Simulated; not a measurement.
# Ru2SiMn3Ho3, PBE: a self-consistent calculation at fixed positions

Program: an electronic-structure code (development build), plane waves with its own PAW datasets. The cell is a known structure type with other elements put in, then strained and with its atoms displaced. It was generated, and needn't be a real material.

## Input

Lengths are in Å, energies in eV and positions fractional. Keys for the starting density, mixing and convergence are left out.

```yaml
crystal:
  lattice:
    - [3.470387, 5.761659, -0.042008]
    - [-3.397754, 5.719724, -0.152778]
    - [0.06762, -0.068652, 4.128036]
  atoms:
    - { symbol: Ru, position: [0.368879, 0.297207, 0.014713] }
    - { symbol: Ru, position: [0.649374, 0.65137, 0.01333] }
    - { symbol: Si, position: [0.97745, 0.010242, 0.503599] }
    - { symbol: Mn, position: [0.270716, 0.766946, 0.991123] }
    - { symbol: Mn, position: [0.791489, 0.973963, 0.954642] }
    - { symbol: Mn, position: [0.023462, 0.225344, 0.020978] }
    - { symbol: Ho, position: [0.566576, 0.412712, 0.48267] }
    - { symbol: Ho, position: [0.447624, 0.980786, 0.48632] }
    - { symbol: Ho, position: [0.994353, 0.576801, 0.473812] }
kpoints:
  mp_grid: { grid: [3, 3, 5], shift: [0.5, 0.5, 0.5] }
magnetization:
  spin_polarized: false
scf:
  occupations: { method: fermi_dirac }
  lower_state_search: "off"
hamiltonian:
  pseudopotentials: { kind: paw }
  xc: pbe
basis:
  ecutwfc: 420
```

## Result

- Free energy: -58039.4196 eV per cell, -6448.8244 eV per atom (its zero depends on the PAW datasets)
- Energy extrapolated to zero smearing: -58038.3595 eV per cell
- Valence electrons: 144
- k-points at the start of the run: 23
- Spin: not polarised

Electrons near each atom are the smooth valence density's integral over a sphere (radii in Å: Ru 1.40, Si 1.40, Mn 1.40, Ho 1.40). The spheres may overlap, only waves up to 11 Å⁻¹ are summed, and the values aren't ionic charges.

| Atom | Electrons |
|---|---|
| Ru 1 | 15.19 |
| Ru 2 | 15.30 |
| Si 3 | 3.46 |
| Mn 4 | 14.55 |
| Mn 5 | 14.53 |
| Mn 6 | 14.43 |
| Ho 7 | 19.20 |
| Ho 8 | 19.16 |
| Ho 9 | 19.05 |

Long-wave Fourier components of the smooth valence density, as its integral over the cell times exp(-iG·r), in electrons:

| h k l | d, Å | Re | Im |
|---|---|---|---|
| 1 0 0 | 5.926 | -15.6 | 1.30 |
| 0 1 0 | 5.857 | -6.08 | 1.26 |
| 1 1 0 | 5.738 | -8.75 | -1.84 |
| 0 0 1 | 4.125 | 9.80 | -5.43 |
| 0 1 -1 | 3.447 | 15.9 | -6.53 |
| 1 -1 0 | 3.433 | -0.14 | -5.59 |
| 1 1 -1 | 3.404 | 17.3 | -9.32 |
| 1 0 1 | 3.403 | 7.59 | -2.71 |
| 1 0 -1 | 3.368 | 12.3 | -4.27 |
| 2 1 0 | 3.361 | -11.0 | 4.16 |
| 1 2 0 | 3.323 | -1.03 | -3.42 |
| 0 1 1 | 3.303 | 11.0 | 5.59 |
| 1 1 1 | 3.297 | 9.68 | -2.34 |
| 2 0 0 | 2.963 | 21.4 | 4.76 |

This state isn't known to be the ground state.
